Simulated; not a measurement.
# Cs2Er2Zn2Te6, r2SCAN +U: a self-consistent calculation at fixed positions

Program: an electronic-structure code (development build), plane waves with its own PAW datasets. The cell is strained, with displaced atoms. It was generated, and needn't be a real material.

## Input

Lengths are in Å, energies in eV and positions fractional. Keys for the starting density, mixing and convergence are left out.

```yaml
crystal:
  lattice:
    - [4.379379, 0.010162, 0.006618]
    - [2.170223, -8.399573, 0.170676]
    - [-0.017506, 0.231104, -11.402492]
  atoms:
    - { symbol: Cs, position: [0.765343, 0.523688, 0.749878] }
    - { symbol: Cs, position: [0.2581, 0.537622, 0.218228] }
    - { symbol: Er, position: [0.082515, 0.984444, 0.001011] }
    - { symbol: Er, position: [0.985049, 0.010532, 0.517356] }
    - { symbol: Zn, position: [0.398092, 0.083851, 0.757275] }
    - { symbol: Zn, position: [0.497022, 0.931309, 0.234399] }
    - { symbol: Te, position: [0.356931, 0.224754, 0.935554] }
    - { symbol: Te, position: [0.689015, 0.722186, 0.444917] }
    - { symbol: Te, position: [0.653368, 0.726326, 0.06169] }
    - { symbol: Te, position: [0.445878, 0.229183, 0.569478] }
    - { symbol: Te, position: [0.119691, 0.913272, 0.758807] }
    - { symbol: Te, position: [0.970453, 0.113221, 0.270813] }
kpoints:
  mp_grid: { grid: [4, 2, 2], shift: [0.5, 0.0, 0.5] }
magnetization:
  spin_polarized: false
scf:
  occupations: { method: fermi_dirac }
hamiltonian:
  pseudopotentials: { kind: paw }
  xc: r2scan
  hubbard:
    projectors: all-electron-ortho-atomic
    sites: [{ species: Er, l: f, u_eff: 3.41 }]
basis:
  ecutwfc: 500
```

## Result

- Free energy: -84194.0919 eV per cell, -7016.1743 eV per atom (its zero depends on the PAW datasets)
- Energy extrapolated to zero smearing: -84193.9431 eV per cell
- Valence electrons: 182
- k-points at the start of the run: 8
- Spin: not polarised

Electrons near each atom are the smooth valence density's integral over a sphere (radii in Å: Cs 1.40, Er 1.40, Zn 1.40, Te 1.40). The spheres may overlap, only waves up to 11 Å⁻¹ are summed, and the values aren't ionic charges.

| Atom | Electrons |
|---|---|
| Cs 1 | 6.68 |
| Cs 2 | 6.73 |
| Er 3 | 20.03 |
| Er 4 | 20.03 |
| Zn 5 | 11.95 |
| Zn 6 | 11.23 |
| Te 7 | 14.34 |
| Te 8 | 14.08 |
| Te 9 | 14.27 |
| Te 10 | 14.31 |
| Te 11 | 14.53 |
| Te 12 | 14.22 |

Eigenvalues of the Hubbard occupation matrices (for one spin):

- Er 3 4f: 0.00 0.86 0.98 0.99 1.00 1.00 1.00
- Er 4 4f: 0.00 0.88 0.96 0.98 1.00 1.00 1.00

Long-wave Fourier components of the smooth valence density, as its integral over the cell times exp(-iG·r), in electrons:

| h k l | d, Å | Re | Im |
|---|---|---|---|
| 0 0 1 | 11.396 | 2.20 | 3.98 |
| 0 1 0 | 8.399 | 69.4 | 0.54 |
| 0 1 -1 | 6.895 | -15.8 | -1.10 |
| 0 1 1 | 6.635 | 16.0 | 11.2 |
| 0 0 2 | 5.698 | 16.3 | -4.35 |
| 0 1 -2 | 4.806 | 4.36 | 2.02 |
| 0 1 2 | 4.630 | 10.5 | 3.52 |
| 1 0 0 | 4.243 | 5.28 | -11.4 |
| 1 1 0 | 4.233 | 2.06 | -18.6 |
| 0 2 0 | 4.200 | 15.8 | -19.3 |
| 0 2 -1 | 3.993 | 8.12 | 4.43 |
| 1 0 1 | 3.985 | 15.5 | -20.2 |
| 1 1 -1 | 3.985 | 3.25 | -12.2 |
| 1 0 -1 | 3.967 | -21.8 | -15.9 |

This state isn't known to be the ground state.
